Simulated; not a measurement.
# ZnAg3, PBE0: a self-consistent calculation at fixed positions

Program: an electronic-structure code (development build), plane waves with its own PAW datasets. The cell is a known structure type with other elements put in, then strained and with its atoms displaced. It was generated, and needn't be a real material.

## Input

Lengths are in Å, energies in eV and positions fractional. Keys for the starting density, mixing and convergence are left out.

```yaml
crystal:
  lattice:
    - [4.270602, 0.06492, 0.149101]
    - [0.06492, 4.089187, 0.052186]
    - [0.149101, 0.052186, 4.048076]
  atoms:
    - { symbol: Zn, position: [0.02744, 0.014732, 0.057751] }
    - { symbol: Ag, position: [0.029285, 0.540889, 0.420158] }
    - { symbol: Ag, position: [0.457689, 0.004342, 0.553801] }
    - { symbol: Ag, position: [0.59342, 0.536978, 0.92263] }
kpoints:
  mp_grid: { grid: [3, 3, 3], shift: [0, 0, 0] }
magnetization:
  spin_polarized: false
scf:
  occupations: { method: fermi_dirac }
hamiltonian:
  pseudopotentials: { kind: paw }
  xc: pbe0
basis:
  ecutwfc: 420
```

## Result

The hybrid ran on the mesh above. Its free energy and density were then corrected to a 4×5×5 mesh, by adding the change that a PBE run showed between the two meshes.

- Free energy: -26097.7286 eV per cell, -6524.4322 eV per atom (its zero depends on the PAW datasets)
- Valence electrons: 69
- k-points at the start of the run: 14
- Spin: not polarised

Electrons near each atom are the smooth valence density's integral over a sphere (radii in Å: Zn 1.40, Ag 1.40). The spheres may overlap, only waves up to 11 Å⁻¹ are summed, and the values aren't ionic charges.

| Atom | Electrons |
|---|---|
| Zn 1 | 11.22 |
| Ag 2 | 18.19 |
| Ag 3 | 18.17 |
| Ag 4 | 18.18 |

Long-wave Fourier components of the smooth valence density, as its integral over the cell times exp(-iG·r), in electrons:

| h k l | d, Å | Re | Im |
|---|---|---|---|
| 1 0 0 | 4.261 | -2.80 | -0.03 |
| 0 1 0 | 4.087 | -4.53 | 6.02 |
| 0 0 1 | 4.040 | -5.01 | 1.34 |
| 1 0 1 | 3.041 | -4.79 | -7.98 |
| 1 1 0 | 2.994 | -6.93 | -9.06 |
| 0 1 1 | 2.908 | -4.10 | 0.67 |
| 1 -1 0 | 2.907 | -4.30 | -9.45 |
| 0 1 -1 | 2.839 | -4.03 | -1.89 |
| 1 0 -1 | 2.833 | 2.82 | 26.8 |
| 1 1 1 | 2.487 | 37.7 | -8.35 |
| 1 -1 1 | 2.395 | 35.9 | 3.39 |
| 1 1 -1 | 2.331 | 24.1 | -11.7 |
| 1 -1 -1 | 2.325 | 30.9 | -3.73 |
| 2 0 0 | 2.130 | 26.2 | -9.33 |

This state isn't known to be the ground state.
